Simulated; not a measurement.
# Pb2Pd4Gd4, PBE: a self-consistent calculation at fixed positions

Program: an electronic-structure code (development build), plane waves with its own PAW datasets. The cell is strained, with displaced atoms. It was generated, and needn't be a real material.

## Input

Lengths are in Å, energies in eV and positions fractional. Keys for the starting density, mixing and convergence are left out.

```yaml
crystal:
  lattice:
    - [7.514091, -0.078257, -0.056552]
    - [-0.078257, 7.700445, 0.250784]
    - [-0.027035, 0.11989, 3.637675]
  atoms:
    - { symbol: Pb, position: [0.992363, 0.002357, 0.009216] }
    - { symbol: Pb, position: [0.49395, 0.498616, 0.967385] }
    - { symbol: Pd, position: [0.370205, 0.882133, 0.002415] }
    - { symbol: Pd, position: [0.115846, 0.385865, 0.986563] }
    - { symbol: Pd, position: [0.638221, 0.110002, 0.986353] }
    - { symbol: Pd, position: [0.881748, 0.640282, 0.00152] }
    - { symbol: Gd, position: [0.168444, 0.676443, 0.483315] }
    - { symbol: Gd, position: [0.316876, 0.183204, 0.507677] }
    - { symbol: Gd, position: [0.808345, 0.342711, 0.529389] }
    - { symbol: Gd, position: [0.664928, 0.821203, 0.512054] }
kpoints:
  mp_grid: { grid: [3, 3, 5], shift: [0.0, 0.5, 0.0] }
magnetization:
  spin_polarized: false
scf:
  occupations: { method: fermi_dirac }
  lower_state_search: "off"
hamiltonian:
  pseudopotentials: { kind: paw }
  xc: pbe
basis:
  ecutwfc: 420
```

## Result

- Free energy: -89011.9225 eV per cell, -8901.1922 eV per atom (its zero depends on the PAW datasets)
- Energy extrapolated to zero smearing: -89010.2857 eV per cell
- Valence electrons: 172
- k-points at the start of the run: 23
- Spin: not polarised

Electrons near each atom are the smooth valence density's integral over a sphere (radii in Å: Pb 1.40, Pd 1.40, Gd 1.40). The spheres may overlap, only waves up to 11 Å⁻¹ are summed, and the values aren't ionic charges.

| Atom | Electrons |
|---|---|
| Pb 1 | 12.17 |
| Pb 2 | 12.19 |
| Pd 3 | 17.45 |
| Pd 4 | 17.46 |
| Pd 5 | 17.47 |
| Pd 6 | 17.50 |
| Gd 7 | 16.04 |
| Gd 8 | 15.96 |
| Gd 9 | 16.00 |
| Gd 10 | 16.02 |

Long-wave Fourier components of the smooth valence density, as its integral over the cell times exp(-iG·r), in electrons:

| h k l | d, Å | Re | Im |
|---|---|---|---|
| 0 1 0 | 7.687 | -0.56 | 3.05 |
| 1 0 0 | 7.512 | 1.40 | 1.05 |
| 1 -1 0 | 5.427 | -20.8 | -0.10 |
| 1 1 0 | 5.320 | -21.6 | 2.15 |
| 0 2 0 | 3.843 | -7.19 | 2.18 |
| 2 0 0 | 3.756 | -12.1 | -2.19 |
| 0 0 1 | 3.632 | 22.5 | 5.73 |
| 1 -2 0 | 3.450 | -2.98 | 3.59 |
| 2 -1 0 | 3.402 | 0.10 | -3.76 |
| 1 2 0 | 3.394 | 0.92 | -1.69 |
| 0 1 1 | 3.370 | 7.56 | -1.13 |
| 2 1 0 | 3.349 | -4.41 | 4.93 |
| 1 0 -1 | 3.288 | 6.22 | 3.21 |
| 1 0 1 | 3.252 | -0.42 | -1.80 |

This state isn't known to be the ground state.
